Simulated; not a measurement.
# Pr2Ag2Se6, a composed functional: a self-consistent calculation at fixed positions

Program: an electronic-structure code (development build), plane waves with its own PAW datasets. The cell is a known structure type with other elements put in, then strained and with its atoms displaced. It was generated, and needn't be a real material.

## Input

Lengths are in Å, energies in eV and positions fractional. Keys for the starting density, mixing and convergence are left out.

```yaml
crystal:
  lattice:
    - [4.040218, 0.083541, -0.043033]
    - [1.890808, -6.338057, -0.096386]
    - [0.099475, -0.111819, -9.467995]
  atoms:
    - { symbol: Pr, position: [0.700716, 0.509155, 0.73648] }
    - { symbol: Pr, position: [0.285207, 0.515619, 0.237369] }
    - { symbol: Ag, position: [0.066824, 0.968774, 0.010732] }
    - { symbol: Ag, position: [0.99556, 0.983544, 0.519437] }
    - { symbol: Se, position: [0.365893, 0.2949, 0.941618] }
    - { symbol: Se, position: [0.593067, 0.755486, 0.42258] }
    - { symbol: Se, position: [0.675092, 0.70436, 0.061579] }
    - { symbol: Se, position: [0.37475, 0.324916, 0.55858] }
    - { symbol: Se, position: [0.065295, 0.824571, 0.75967] }
    - { symbol: Se, position: [0.90405, 0.160816, 0.242037] }
kpoints:
  mp_grid: { grid: [5, 3, 2], shift: [0.5, 0.0, 0.5] }
magnetization:
  spin_polarized: false
scf:
  occupations: { method: fermi_dirac }
  lower_state_search: "off"
hamiltonian:
  pseudopotentials: { kind: paw }
  xc: { exchange: { rpbe: 0.69, b88: 0.31 }, correlation: pbesol }
basis:
  ecutwfc: 420
```

## Result

- Free energy: -62048.8127 eV per cell, -6204.8813 eV per atom (its zero depends on the PAW datasets)
- Energy extrapolated to zero smearing: -62048.4727 eV per cell
- Valence electrons: 160
- k-points at the start of the run: 15
- Spin: not polarised

Electrons near each atom are the smooth valence density's integral over a sphere (radii in Å: Pr 1.40, Ag 1.40, Se 1.40). The spheres may overlap, only waves up to 11 Å⁻¹ are summed, and the values aren't ionic charges.

| Atom | Electrons |
|---|---|
| Pr 1 | 10.43 |
| Pr 2 | 10.39 |
| Ag 3 | 18.10 |
| Ag 4 | 18.04 |
| Se 5 | 14.92 |
| Se 6 | 14.99 |
| Se 7 | 15.06 |
| Se 8 | 15.01 |
| Se 9 | 15.14 |
| Se 10 | 14.96 |

Long-wave Fourier components of the smooth valence density, as its integral over the cell times exp(-iG·r), in electrons:

| h k l | d, Å | Re | Im |
|---|---|---|---|
| 0 0 1 | 9.464 | 2.37 | -0.96 |
| 0 1 0 | 6.374 | 13.2 | 8.89 |
| 0 1 1 | 5.347 | -4.19 | -1.83 |
| 0 1 -1 | 5.229 | 1.89 | 3.49 |
| 0 0 2 | 4.732 | 24.1 | -6.91 |
| 1 0 0 | 3.895 | 12.4 | -3.82 |
| 0 1 2 | 3.844 | 18.7 | 2.37 |
| 1 1 0 | 3.804 | 26.9 | 5.25 |
| 0 1 -2 | 3.756 | 24.0 | -0.30 |
| 1 0 1 | 3.620 | 15.9 | -1.32 |
| 1 0 -1 | 3.585 | -7.09 | -5.71 |
| 1 1 1 | 3.564 | -18.8 | -2.28 |
| 1 1 -1 | 3.496 | 11.9 | -5.22 |
| 0 2 0 | 3.187 | -11.6 | 14.6 |

This state isn't known to be the ground state.
